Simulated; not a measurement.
# Si2Ru3La, PBE: a self-consistent calculation at fixed positions

Program: an electronic-structure code (development build), plane waves with its own PAW datasets. The cell is a known structure type with other elements put in, at an estimated volume. It was generated, and needn't be a real material.

## Input

Lengths are in Å, energies in eV and positions fractional. Keys for the starting density, mixing and convergence are left out.

```yaml
crystal:
  lattice:
    - [3.029477, 5.247206, 0.0]
    - [-3.029477, 5.247206, 0.0]
    - [0.0, 0.0, 3.249459]
  atoms:
    - { symbol: Si, position: [0.3333, 0.3334, 0.0] }
    - { symbol: Si, position: [0.6666, 0.6667, 0.0] }
    - { symbol: Ru, position: [0.5, 0.5, 0.5] }
    - { symbol: Ru, position: [0.5, 0.0, 0.5] }
    - { symbol: Ru, position: [0.0, 0.5, 0.5] }
    - { symbol: La, position: [0.0, 0.0, 0.0] }
kpoints:
  mp_grid: { grid: [4, 4, 6], shift: [0.0, 0.0, 0.0] }
magnetization:
  spin_polarized: false
scf:
  occupations: { method: fermi_dirac, width: 0.0267 }
  lower_state_search: "off"
hamiltonian:
  pseudopotentials: { kind: paw }
  xc: pbe
basis:
  ecutwfc: 420
```

## Result

- Free energy: -25161.4211 eV per cell, -4193.5702 eV per atom (its zero depends on the PAW datasets)
- Energy extrapolated to zero smearing: -25161.4183 eV per cell
- Valence electrons: 67
- k-points at the start of the run: 28
- Spin: not polarised

Electrons near each atom are the smooth valence density's integral over a sphere (radii in Å: Si 1.40, Ru 1.40, La 1.40). The spheres may overlap, only waves up to 11 Å⁻¹ are summed, and the values aren't ionic charges.

| Atom | Electrons |
|---|---|
| Si 1 | 4.13 |
| Si 2 | 4.13 |
| Ru 3 | 15.36 |
| Ru 4 | 15.36 |
| Ru 5 | 15.36 |
| La 6 | 8.20 |

Long-wave Fourier components of the smooth valence density, as its integral over the cell times exp(-iG·r), in electrons:

| h k l | d, Å | Re | Im |
|---|---|---|---|
| 0 1 0 | 5.247 | -8.51 | 0.00 |
| 1 0 0 | 5.247 | -8.51 | 0.00 |
| 1 1 0 | 5.247 | -8.51 | 0.00 |
| 0 0 1 | 3.249 | -23.9 | 0.00 |
| 1 -1 0 | 3.030 | -3.71 | 0.00 |
| 1 2 0 | 3.030 | -3.71 | 0.00 |
| 2 1 0 | 3.030 | -3.71 | 0.00 |
| 0 1 1 | 2.763 | 11.5 | 0.00 |
| 0 1 -1 | 2.763 | 11.5 | 0.00 |
| 1 0 1 | 2.763 | 11.5 | 0.00 |
| 1 0 -1 | 2.763 | 11.5 | 0.00 |
| 1 1 1 | 2.763 | 11.5 | 0.00 |
| 1 1 -1 | 2.763 | 11.5 | 0.00 |
| 0 2 0 | 2.624 | 27.5 | 0.00 |

This state isn't known to be the ground state.
